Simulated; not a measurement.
# Se3PbO, a composed functional: a self-consistent calculation at fixed positions

Program: an electronic-structure code (development build), plane waves with its own PAW datasets. The cell is a known structure type with other elements put in, then strained and with its atoms displaced. It was generated, and needn't be a real material.

## Input

Lengths are in Å, energies in eV and positions fractional. Keys for the starting density, mixing and convergence are left out.

```yaml
crystal:
  lattice:
    - [5.040513, -0.246162, -0.004785]
    - [-0.246162, 4.841233, 0.005746]
    - [-0.004785, 0.005746, 4.869079]
  atoms:
    - { symbol: Se, position: [0.480368, 0.987885, 0.010411] }
    - { symbol: Se, position: [0.079656, 0.518581, 0.994177] }
    - { symbol: Se, position: [0.944054, 0.96041, 0.472863] }
    - { symbol: Pb, position: [0.439395, 0.511778, 0.481067] }
    - { symbol: O, position: [0.951677, 0.991665, 0.997789] }
kpoints:
  mp_grid: { grid: [2, 2, 2], shift: [0, 0, 0] }
magnetization:
  spin_polarized: false
scf:
  occupations: { method: methfessel_paxton, width: 0.045 }
hamiltonian:
  pseudopotentials: { kind: paw }
  xc: { preset: r2scan0, exx: 0.126 }
basis:
  ecutwfc: 500
```

## Result

The hybrid ran on the mesh above. Its free energy and density were then corrected to a 4×4×4 mesh, by adding the change that an r2SCAN run showed between the two meshes.

- Free energy: -28916.3355 eV per cell, -5783.2671 eV per atom (its zero depends on the PAW datasets)
- Valence electrons: 68
- k-points at the start of the run: 8
- Spin: not polarised

Electrons near each atom are the smooth valence density's integral over a sphere (radii in Å: Se 1.40, Pb 1.40, O 0.95). The spheres may overlap, only waves up to 11 Å⁻¹ are summed, and the values aren't ionic charges.

| Atom | Electrons |
|---|---|
| Se 1 | 14.66 |
| Se 2 | 14.67 |
| Se 3 | 14.64 |
| Pb 4 | 11.76 |
| O 5 | 5.39 |

Long-wave Fourier components of the smooth valence density, as its integral over the cell times exp(-iG·r), in electrons:

| h k l | d, Å | Re | Im |
|---|---|---|---|
| 1 0 0 | 5.021 | 6.42 | -5.92 |
| 0 0 1 | 4.869 | 8.47 | -3.85 |
| 0 1 0 | 4.824 | 7.96 | 6.94 |
| 1 -1 0 | 3.666 | 1.29 | 10.3 |
| 1 0 -1 | 3.499 | -0.36 | -6.85 |
| 1 0 1 | 3.493 | 0.44 | -6.31 |
| 0 1 1 | 3.430 | 2.36 | -3.03 |
| 0 1 -1 | 3.423 | 1.20 | 1.06 |
| 1 1 0 | 3.318 | 0.79 | 14.9 |
| 1 -1 -1 | 2.933 | -33.5 | 2.51 |
| 1 -1 1 | 2.924 | -32.7 | -1.82 |
| 1 1 1 | 2.742 | -28.1 | -4.13 |
| 1 1 -1 | 2.741 | -29.8 | -0.59 |
| 2 0 0 | 2.511 | 29.1 | 6.86 |

This state isn't known to be the ground state.
